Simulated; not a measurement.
# SiF4, r2SCAN: a self-consistent calculation at fixed positions

Program: an electronic-structure code (development build), plane waves with its own PAW datasets. The cell is a slab in vacuum. It was generated, and needn't be a real material.

## Input

Lengths are in Å, energies in eV and positions fractional. Keys for the starting density, mixing and convergence are left out.

```yaml
crystal:
  lattice:
    - [7.527418, 0.0, 0.0]
    - [0.264214, -4.995055, 0.0]
    - [0.0, 0.0, 14.96286]
  atoms:
    - { symbol: Si, position: [0.925621, 0.938492, 0.022372] }
    - { symbol: F, position: [0.931566, 0.055824, 0.134777] }
    - { symbol: F, position: [0.924145, 0.598002, 0.02152] }
    - { symbol: F, position: [0.603598, 0.743533, 0.123591] }
    - { symbol: F, position: [0.260627, 0.705351, 0.130588] }
kpoints:
  mp_grid: { grid: [3, 4, 1], shift: [0.0, 0.0, 0.0] }
magnetization:
  spin_polarized: false
scf:
  occupations: { method: fermi_dirac }
  lower_state_search: "off"
hamiltonian:
  pseudopotentials: { kind: paw }
  xc: r2scan
basis:
  ecutwfc: 500
```

## Result

- Free energy: -3869.8818 eV per cell, -773.9764 eV per atom (its zero depends on the PAW datasets)
- Energy extrapolated to zero smearing: -3869.6934 eV per cell
- Valence electrons: 32
- k-points at the start of the run: 7
- Spin: not polarised

Electrons near each atom are the smooth valence density's integral over a sphere (radii in Å: Si 1.40, F 0.96). The spheres may overlap, only waves up to 11 Å⁻¹ are summed, and the values aren't ionic charges.

| Atom | Electrons |
|---|---|
| Si 1 | 3.74 |
| F 2 | 6.65 |
| F 3 | 6.71 |
| F 4 | 6.37 |
| F 5 | 6.36 |

Long-wave Fourier components of the smooth valence density, as its integral over the cell times exp(-iG·r), in electrons:

| h k l | d, Å | Re | Im |
|---|---|---|---|
| 0 0 1 | 14.963 | 24.7 | -16.8 |
| 1 0 0 | 7.517 | 8.81 | 4.53 |
| 0 0 2 | 7.481 | 7.96 | -22.9 |
| 1 0 1 | 6.717 | 8.76 | 2.80 |
| 1 0 -1 | 6.717 | 7.53 | 6.02 |
| 1 0 2 | 5.303 | 7.90 | 1.71 |
| 1 0 -2 | 5.303 | 5.46 | 6.35 |
| 0 1 0 | 4.995 | 0.58 | 14.8 |
| 0 0 3 | 4.988 | -6.93 | -15.7 |
| 0 1 1 | 4.738 | 6.97 | 8.98 |
| 0 1 -1 | 4.738 | -8.70 | 14.1 |
| 1 1 0 | 4.265 | 3.65 | -1.17 |
| 1 0 3 | 4.156 | 7.13 | 1.29 |
| 1 0 -3 | 4.156 | 3.75 | 5.44 |

This state isn't known to be the ground state.
